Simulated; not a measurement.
# Pd6Sn8Li2, r2SCAN: a self-consistent calculation at fixed positions

Program: an electronic-structure code (development build), plane waves with its own PAW datasets. The cell is a slab in vacuum. It was generated, and needn't be a real material.

## Input

Lengths are in Å, energies in eV and positions fractional. Keys for the starting density, mixing and convergence are left out.

```yaml
crystal:
  lattice:
    - [19.843534, 0.0, 0.0]
    - [0.487661, 4.249444, 0.0]
    - [0.0, 0.0, 19.9080912]
  atoms:
    - { symbol: Pd, position: [0.341679, 0.604187, 0.47242079] }
    - { symbol: Pd, position: [0.837583, 0.295787, 0.4445438] }
    - { symbol: Sn, position: [0.008667, 0.740121, 0.5341768] }
    - { symbol: Sn, position: [0.529954, 0.953327, 0.43741603] }
    - { symbol: Pd, position: [0.136584, 0.620204, 0.55085806] }
    - { symbol: Pd, position: [0.655695, 0.92711, 0.47774453] }
    - { symbol: Pd, position: [0.465479, 0.485875, 0.48980275] }
    - { symbol: Pd, position: [0.978662, 0.234704, 0.46142109] }
    - { symbol: Sn, position: [0.37961, 0.002668, 0.54919341] }
    - { symbol: Sn, position: [0.871186, 0.275007, 0.56511112] }
    - { symbol: Sn, position: [0.272555, 0.561903, 0.57303792] }
    - { symbol: Sn, position: [0.793612, 0.756218, 0.49285138] }
    - { symbol: Sn, position: [0.116321, 0.204821, 0.47876758] }
    - { symbol: Sn, position: [0.615951, 0.427518, 0.53252149] }
    - { symbol: Li, position: [0.21849, 0.611694, 0.44484997] }
    - { symbol: Li, position: [0.714544, 0.326789, 0.42696208] }
kpoints:
  mp_grid: { grid: [1, 4, 1], shift: [0.5, 0.5, 0.0] }
magnetization:
  spin_polarized: false
scf:
  occupations: { method: fermi_dirac }
  lower_state_search: "off"
hamiltonian:
  pseudopotentials: { kind: paw }
  xc: r2scan
efield:
  axis: 3
  dipole_correction: true
  amplitude: -0.25
basis:
  ecutwfc: 500
```

## Result

- Free energy: -90628.5077 eV per cell, -5664.2817 eV per atom (its zero depends on the PAW datasets)
- Energy extrapolated to zero smearing: -90628.3827 eV per cell
- Valence electrons: 226
- k-points at the start of the run: 2
- Spin: not polarised

Electrons near each atom are the smooth valence density's integral over a sphere (radii in Å: Pd 1.40, Sn 1.40, Li 1.40). The spheres may overlap, only waves up to 11 Å⁻¹ are summed, and the values aren't ionic charges.

| Atom | Electrons |
|---|---|
| Pd 1 | 17.52 |
| Pd 2 | 17.60 |
| Sn 3 | 12.25 |
| Sn 4 | 12.17 |
| Pd 5 | 17.48 |
| Pd 6 | 17.51 |
| Pd 7 | 17.32 |
| Pd 8 | 17.29 |
| Sn 9 | 12.22 |
| Sn 10 | 12.21 |
| Sn 11 | 12.27 |
| Sn 12 | 12.50 |
| Sn 13 | 12.34 |
| Sn 14 | 12.25 |
| Li 15 | 2.63 |
| Li 16 | 2.82 |

Long-wave Fourier components of the smooth valence density, as its integral over the cell times exp(-iG·r), in electrons:

| h k l | d, Å | Re | Im |
|---|---|---|---|
| 0 0 1 | 19.908 | -215 | 0.25 |
| 1 0 0 | 19.714 | 2.97 | 2.02 |
| 1 0 1 | 14.008 | 10.7 | 2.41 |
| 1 0 -1 | 14.008 | -15.3 | -7.21 |
| 0 0 2 | 9.954 | 183 | 0.94 |
| 2 0 0 | 9.857 | 8.00 | 12.1 |
| 1 0 2 | 8.886 | -22.6 | -5.06 |
| 1 0 -2 | 8.886 | 23.4 | 11.8 |
| 2 0 1 | 8.834 | -7.91 | -16.5 |
| 2 0 -1 | 8.834 | -9.22 | -4.56 |
| 2 0 2 | 7.004 | 7.87 | 16.4 |
| 2 0 -2 | 7.004 | 12.1 | -3.68 |
| 0 0 3 | 6.636 | -139 | -4.23 |
| 3 0 0 | 6.571 | 0.61 | -4.13 |

This state isn't known to be the ground state.
